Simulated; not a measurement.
# Hg3Sr3O6, a composed functional: a self-consistent calculation at fixed positions

Program: an electronic-structure code (development build), plane waves with its own PAW datasets. The cell is a known structure type with other elements put in, at an estimated volume, with no exact symmetry. It was generated, and needn't be a real material.

## Input

Lengths are in Å, energies in eV and positions fractional. Keys for the starting density, mixing and convergence are left out.

```yaml
crystal:
  lattice:
    - [3.79536395, 0.007913, -0.01004832]
    - [-1.89082956, 3.28054513, 0.00102019]
    - [-0.04978302, -0.0229077, 18.71114737]
  atoms:
    - { symbol: Hg, position: [0.388636, 0.006233, 0.668266] }
    - { symbol: Hg, position: [0.001812, 0.375592, 0.335219] }
    - { symbol: Hg, position: [0.617628, 0.617276, 0.00416] }
    - { symbol: Sr, position: [0.36227, 0.006371, 0.168076] }
    - { symbol: Sr, position: [0.051506, 0.413434, 0.832689] }
    - { symbol: Sr, position: [0.647383, 0.621396, 0.503605] }
    - { symbol: O, position: [0.609476, 0.602115, 0.114542] }
    - { symbol: O, position: [0.381038, 0.043851, 0.765974] }
    - { symbol: O, position: [0.000155, 0.368529, 0.433586] }
    - { symbol: O, position: [0.600935, 0.610366, 0.903727] }
    - { symbol: O, position: [0.000476, 0.366235, 0.226432] }
    - { symbol: O, position: [0.347427, 0.98657, 0.561702] }
kpoints:
  mp_grid: { grid: [6, 6, 1], shift: [0.5, 0.5, 0.0] }
magnetization:
  spin_polarized: false
scf:
  occupations: { method: fermi_dirac }
  lower_state_search: "off"
hamiltonian:
  pseudopotentials: { kind: paw }
  xc:
    exchange: { pbe: { weight: 1.0, kappa: 0.891, mu: 0.2505 } }
    correlation: lda
basis:
  ecutwfc: 420
```

## Result

- Free energy: -56178.6263 eV per cell, -4681.5522 eV per atom (its zero depends on the PAW datasets)
- Energy extrapolated to zero smearing: -56178.6262 eV per cell
- Valence electrons: 126
- k-points at the start of the run: 18
- Spin: not polarised

Electrons near each atom are the smooth valence density's integral over a sphere (radii in Å: Hg 1.40, Sr 1.40, O 0.95). The spheres may overlap, only waves up to 11 Å⁻¹ are summed, and the values aren't ionic charges.

| Atom | Electrons |
|---|---|
| Hg 1 | 19.05 |
| Hg 2 | 18.99 |
| Hg 3 | 18.89 |
| Sr 4 | 8.28 |
| Sr 5 | 8.16 |
| Sr 6 | 8.17 |
| O 7 | 5.68 |
| O 8 | 5.80 |
| O 9 | 5.79 |
| O 10 | 5.76 |
| O 11 | 5.69 |
| O 12 | 5.71 |

Long-wave Fourier components of the smooth valence density, as the integral over the cell of the density times exp(-iG·r), in electrons:

| h k l | d, Å | Re | Im |
|---|---|---|---|
| 0 0 1 | 18.711 | -0.25 | -0.84 |
| 0 0 2 | 9.355 | -0.58 | -1.61 |
| 0 0 3 | 6.237 | 15.8 | -1.52 |
| 0 0 4 | 4.678 | -0.13 | 1.61 |
| 0 0 5 | 3.742 | 0.99 | 3.39 |
| 1 0 0 | 3.292 | -12.6 | -2.54 |
| 0 1 0 | 3.284 | -13.6 | -2.33 |
| 1 -1 0 | 3.280 | -9.79 | -1.08 |
| 1 0 -1 | 3.246 | -25.6 | 38.1 |
| 1 0 1 | 3.239 | -4.64 | -9.62 |
| 0 1 -1 | 3.236 | -5.87 | -6.98 |
| 0 1 1 | 3.234 | -23.7 | 38.4 |
| 1 -1 -1 | 3.233 | 8.03 | 1.15 |
| 1 -1 1 | 3.229 | 46.0 | 0.18 |

This state isn't known to be the ground state.
